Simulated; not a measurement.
# C2S4Rb4, PBE: a self-consistent calculation at fixed positions

Program: an electronic-structure code (development build), plane waves with its own PAW datasets. The cell is a known structure type with other elements put in, at an estimated volume. It was generated, and needn't be a real material.

## Input

Lengths are in Å, energies in eV and positions fractional. Keys for the starting density, mixing and convergence are left out.

```yaml
crystal:
  lattice:
    - [0.0, 0.0, 6.292187]
    - [7.444872, 0.0, 0.0]
    - [3.722436, 6.759638, -3.146094]
  atoms:
    - { symbol: C, position: [0.25, 0.0, 0.0] }
    - { symbol: C, position: [0.75, 0.0, 0.0] }
    - { symbol: S, position: [0.9047, 0.2732, 0.8094] }
    - { symbol: S, position: [0.0953, 0.7268, 0.1906] }
    - { symbol: S, position: [0.5953, 0.0826, 0.1906] }
    - { symbol: S, position: [0.4047, 0.9174, 0.8094] }
    - { symbol: Rb, position: [0.1504, 0.1924, 0.3008] }
    - { symbol: Rb, position: [0.8496, 0.8076, 0.6992] }
    - { symbol: Rb, position: [0.3496, 0.4932, 0.6992] }
    - { symbol: Rb, position: [0.6504, 0.5068, 0.3008] }
kpoints:
  mp_grid: { grid: [3, 3, 3], shift: [0.0, 0.0, 0.5] }
magnetization:
  spin_polarized: false
scf:
  occupations: { method: fermi_dirac }
  lower_state_search: "off"
hamiltonian:
  pseudopotentials: { kind: paw }
  xc: pbe
basis:
  ecutwfc: 420
```

## Result

- Free energy: -17176.5815 eV per cell, -1717.6581 eV per atom (its zero depends on the PAW datasets)
- Energy extrapolated to zero smearing: -17176.5809 eV per cell
- Valence electrons: 68
- k-points at the start of the run: 8
- Spin: not polarised

Electrons near each atom are the smooth valence density's integral over a sphere (radii in Å: C 1.06, S 1.32, Rb 1.40). The spheres may overlap, only waves up to 11 Å⁻¹ are summed, and the values aren't ionic charges.

| Atom | Electrons |
|---|---|
| C 1 | 3.00 |
| C 2 | 3.00 |
| S 3 | 5.10 |
| S 4 | 5.10 |
| S 5 | 5.10 |
| S 6 | 5.10 |
| Rb 7 | 7.45 |
| Rb 8 | 7.45 |
| Rb 9 | 7.45 |
| Rb 10 | 7.45 |

Long-wave Fourier components of the smooth valence density, as its integral over the cell times exp(-iG·r), in electrons:

| h k l | d, Å | Re | Im |
|---|---|---|---|
| 0 0 1 | 6.760 | 5.53 | 0.00 |
| 0 1 0 | 6.521 | 5.12 | 0.00 |
| 0 1 1 | 6.521 | 5.12 | 0.00 |
| 1 1 1 | 3.917 | -4.57 | 0.00 |
| 1 1 -1 | 3.917 | 4.57 | 0.00 |
| 1 -1 0 | 3.917 | 4.57 | 0.00 |
| 1 -1 -2 | 3.917 | -4.57 | 0.00 |
| 0 1 -1 | 3.855 | 15.0 | 0.00 |
| 0 1 2 | 3.855 | 15.0 | 0.00 |
| 0 2 1 | 3.722 | -12.1 | 0.00 |
| 0 0 2 | 3.380 | -20.0 | 0.00 |
| 0 2 0 | 3.261 | 4.01 | 0.00 |
| 0 2 2 | 3.261 | 4.01 | 0.00 |
| 2 0 -1 | 3.146 | 24.7 | 0.00 |

This state isn't known to be the ground state.
